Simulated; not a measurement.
# LaSi2Co2, PBE: a self-consistent calculation at fixed positions

Program: an electronic-structure code (development build), plane waves with its own PAW datasets. The cell is strained, with displaced atoms. It was generated, and needn't be a real material.

## Input

Lengths are in Å, energies in eV and positions fractional. Keys for the starting density, mixing and convergence are left out.

```yaml
crystal:
  lattice:
    - [-3.1e-05, 4.0539, 0.000249]
    - [4.054214, -3.1e-05, -8.4e-05]
    - [2.027197, 2.026622, -5.08558]
  atoms:
    - { symbol: La, position: [0.994916, 0.976878, 0.012991] }
    - { symbol: Si, position: [0.400933, 0.38791, 0.240387] }
    - { symbol: Si, position: [0.612975, 0.622318, 0.763383] }
    - { symbol: Co, position: [0.733186, 0.230453, 0.531938] }
    - { symbol: Co, position: [0.271774, 0.751041, 0.491344] }
kpoints:
  mp_grid: { grid: [5, 5, 4], shift: [0.0, 0.0, 0.0] }
magnetization:
  spin_polarized: false
scf:
  occupations: { method: fermi_dirac }
  lower_state_search: "off"
hamiltonian:
  pseudopotentials: { kind: paw }
  xc: pbe
basis:
  ecutwfc: 420
```

## Result

- Free energy: -17777.0860 eV per cell, -3555.4172 eV per atom (its zero depends on the PAW datasets)
- Energy extrapolated to zero smearing: -17777.0190 eV per cell
- Valence electrons: 53
- k-points at the start of the run: 51
- Spin: not polarised

Electrons near each atom are the smooth valence density's integral over a sphere (radii in Å: La 1.40, Si 1.40, Co 1.39). The spheres may overlap, only waves up to 11 Å⁻¹ are summed, and the values aren't ionic charges.

| Atom | Electrons |
|---|---|
| La 1 | 8.31 |
| Si 2 | 3.60 |
| Si 3 | 3.66 |
| Co 4 | 16.71 |
| Co 5 | 16.71 |

Long-wave Fourier components of the smooth valence density, as its integral over the cell times exp(-iG·r), in electrons:

| h k l | d, Å | Re | Im |
|---|---|---|---|
| 0 0 1 | 5.086 | -22.2 | 1.59 |
| 0 1 1 | 3.766 | 4.76 | 0.46 |
| 0 1 0 | 3.766 | 4.70 | 1.02 |
| 1 0 0 | 3.766 | -0.64 | 0.36 |
| 1 0 1 | 3.766 | 3.00 | -0.12 |
| 1 -1 0 | 2.867 | -19.0 | 1.39 |
| 1 1 1 | 2.867 | -19.1 | 0.92 |
| 1 0 -1 | 2.601 | 9.46 | 0.65 |
| 0 1 2 | 2.601 | -0.57 | 0.29 |
| 0 1 -1 | 2.601 | -0.69 | 0.07 |
| 1 0 2 | 2.601 | 6.97 | -0.95 |
| 0 0 2 | 2.543 | 23.4 | -3.67 |
| 1 -1 -1 | 2.497 | 25.1 | -0.10 |
| 1 1 0 | 2.497 | 25.1 | 1.40 |

This state isn't known to be the ground state.
